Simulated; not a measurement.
# B4Pd4Ir4, BLYP: a self-consistent calculation at fixed positions

Program: an electronic-structure code (development build), plane waves with its own PAW datasets. The cell matches entry 1511191 of the Crystallography Open Database, at 1.037 times its volume per atom.

## Input

Lengths are in Å, energies in eV and positions fractional. Keys for the starting density, mixing and convergence are left out.

```yaml
crystal:
  lattice:
    - [0.0, 4.43867732, 3.35064217]
    - [5.1269228, 0.0, 3.35064217]
    - [5.1269228, 4.43867732, 0.0]
  atoms:
    - { symbol: B, position: [0.732, 0.314, 0.652] }
    - { symbol: B, position: [0.314, 0.732, 0.302] }
    - { symbol: B, position: [0.948, 0.598, 0.936] }
    - { symbol: B, position: [0.598, 0.948, 0.518] }
    - { symbol: Pd, position: [0.13656, 0.53984, 0.1903], spin: 1.0 }
    - { symbol: Pd, position: [0.53984, 0.13656, 0.1333], spin: 1.0 }
    - { symbol: Pd, position: [0.1167, 0.0597, 0.71016], spin: 1.0 }
    - { symbol: Pd, position: [0.0597, 0.1167, 0.11344], spin: 1.0 }
    - { symbol: Ir, position: [0.3832, 0.6168, 0.64864], spin: 1.0 }
    - { symbol: Ir, position: [0.6168, 0.3832, 0.35136], spin: 1.0 }
    - { symbol: Ir, position: [0.89864, 0.60136, 0.6332], spin: 1.0 }
    - { symbol: Ir, position: [0.60136, 0.89864, 0.8668], spin: 1.0 }
kpoints:
  mp_grid: { grid: [4, 4, 4], shift: [0.5, 0.5, 0.0] }
magnetization:
  spin_polarized: true
scf:
  occupations: { method: fermi_dirac }
hamiltonian:
  pseudopotentials: { kind: paw }
  xc: blyp
basis:
  ecutwfc: 420
```

## Result

- Free energy: -76421.3092 eV per cell, -6368.4424 eV per atom (its zero depends on the PAW datasets)
- Energy extrapolated to zero smearing: -76421.2089 eV per cell
- Valence electrons: 152
- k-points at the start of the run: 15
- Spin: collinear, with every site's spin moment under 0.01 μB

Electrons near each atom are the smooth valence density's integral over a sphere (radii in Å: B 1.15, Pd 1.40, Ir 1.40). The spheres may overlap, only waves up to 11 Å⁻¹ are summed, and the values aren't ionic charges.

| Atom | Electrons |
|---|---|
| B 1 | 3.18 |
| B 2 | 3.18 |
| B 3 | 3.18 |
| B 4 | 3.18 |
| Pd 5 | 17.42 |
| Pd 6 | 17.42 |
| Pd 7 | 17.42 |
| Pd 8 | 17.42 |
| Ir 9 | 16.30 |
| Ir 10 | 16.30 |
| Ir 11 | 16.30 |
| Ir 12 | 16.30 |

Long-wave Fourier components of the smooth valence density, as its integral over the cell times exp(-iG·r), in electrons:

| h k l | d, Å | Re | Im |
|---|---|---|---|
| 0 1 0 | 4.742 | -0.55 | -4.89 |
| 1 1 1 | 4.742 | 4.89 | -0.55 |
| 1 0 0 | 4.742 | -0.55 | -4.89 |
| 0 0 1 | 4.742 | 4.89 | 0.55 |
| 1 -1 0 | 3.356 | -5.84 | 0.00 |
| 1 1 2 | 3.356 | -5.84 | 0.00 |
| 0 2 1 | 2.880 | 1.94 | -2.01 |
| 1 2 2 | 2.880 | -2.01 | -1.94 |
| 1 -1 -1 | 2.880 | 1.94 | -2.01 |
| 0 1 2 | 2.880 | -2.01 | 1.94 |
| 1 2 1 | 2.805 | 3.47 | -6.20 |
| 1 0 -1 | 2.805 | 3.47 | -6.20 |
| 2 1 1 | 2.674 | 40.0 | -16.6 |
| 0 1 -1 | 2.674 | 40.0 | -16.6 |

This state isn't known to be the ground state.
